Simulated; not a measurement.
# Eu2Ge2Se8Cd2, PBE: a self-consistent calculation at fixed positions

Program: an electronic-structure code (development build), plane waves with its own PAW datasets. The cell is strained, with displaced atoms. It was generated, and needn't be a real material.

## Input

Lengths are in Å, energies in eV and positions fractional. Keys for the starting density, mixing and convergence are left out.

```yaml
crystal:
  lattice:
    - [-10.945543, -0.008982, -0.023484]
    - [0.00285, -5.469621, 3.426252]
    - [0.011727, 5.43717, 3.374577]
  atoms:
    - { symbol: Eu, position: [0.492869, 0.609633, 0.610426] }
    - { symbol: Eu, position: [0.019271, 0.601402, 0.641161] }
    - { symbol: Ge, position: [0.255641, 0.950954, 0.361522] }
    - { symbol: Ge, position: [0.73624, 0.370603, 0.94371] }
    - { symbol: Se, position: [0.258465, 0.346837, 0.467505] }
    - { symbol: Se, position: [0.737688, 0.497715, 0.344302] }
    - { symbol: Se, position: [0.411184, 0.725297, 0.184787] }
    - { symbol: Se, position: [0.569946, 0.162101, 0.704903] }
    - { symbol: Se, position: [0.07812, 0.731359, 0.17864] }
    - { symbol: Se, position: [0.92535, 0.152944, 0.70853] }
    - { symbol: Se, position: [0.73315, 0.74071, 0.921491] }
    - { symbol: Se, position: [0.251838, 0.945878, 0.770154] }
    - { symbol: Cd, position: [0.239756, 0.386334, 0.047724] }
    - { symbol: Cd, position: [0.743285, 0.011625, 0.335517] }
kpoints:
  mp_grid: { grid: [2, 3, 3], shift: [0.5, 0.5, 0.5] }
magnetization:
  spin_polarized: false
scf:
  occupations: { method: fermi_dirac }
  lower_state_search: "off"
hamiltonian:
  pseudopotentials: { kind: paw }
  xc: pbe
basis:
  ecutwfc: 420
```

## Result

- Free energy: -86381.7419 eV per cell, -6170.1244 eV per atom (its zero depends on the PAW datasets)
- Energy extrapolated to zero smearing: -86380.7939 eV per cell
- Valence electrons: 230
- k-points at the start of the run: 9
- Spin: not polarised

Electrons near each atom are the smooth valence density's integral over a sphere (radii in Å: Eu 1.40, Ge 1.40, Se 1.40, Cd 1.40). The spheres may overlap, only waves up to 11 Å⁻¹ are summed, and the values aren't ionic charges.

| Atom | Electrons |
|---|---|
| Eu 1 | 14.65 |
| Eu 2 | 14.64 |
| Ge 3 | 13.19 |
| Ge 4 | 13.01 |
| Se 5 | 15.11 |
| Se 6 | 15.06 |
| Se 7 | 15.15 |
| Se 8 | 15.00 |
| Se 9 | 15.01 |
| Se 10 | 14.90 |
| Se 11 | 15.09 |
| Se 12 | 14.99 |
| Cd 13 | 18.69 |
| Cd 14 | 18.63 |

Long-wave Fourier components of the smooth valence density, as the integral over the cell of the density times exp(-iG·r), in electrons:

| h k l | d, Å | Re | Im |
|---|---|---|---|
| 1 0 0 | 10.945 | -4.82 | -4.67 |
| 0 1 0 | 5.795 | -12.5 | 10.7 |
| 0 0 1 | 5.746 | -11.5 | 2.15 |
| 2 0 0 | 5.473 | -56.1 | -8.85 |
| 0 1 -1 | 5.453 | -34.4 | 3.14 |
| 1 -1 0 | 5.128 | -6.55 | 1.50 |
| 1 1 0 | 5.116 | 8.04 | 0.51 |
| 1 0 -1 | 5.097 | 13.9 | 0.53 |
| 1 0 1 | 5.078 | -6.75 | 4.29 |
| 1 1 -1 | 4.884 | -14.9 | -1.09 |
| 1 -1 1 | 4.878 | 12.8 | -3.38 |
| 2 -1 0 | 3.985 | -10.7 | -17.9 |
| 2 1 0 | 3.974 | -8.72 | 29.0 |
| 2 0 -1 | 3.972 | -19.3 | -42.1 |

This state isn't known to be the ground state. Spin polarisation was switched off, and a magnetic state may lie much lower.
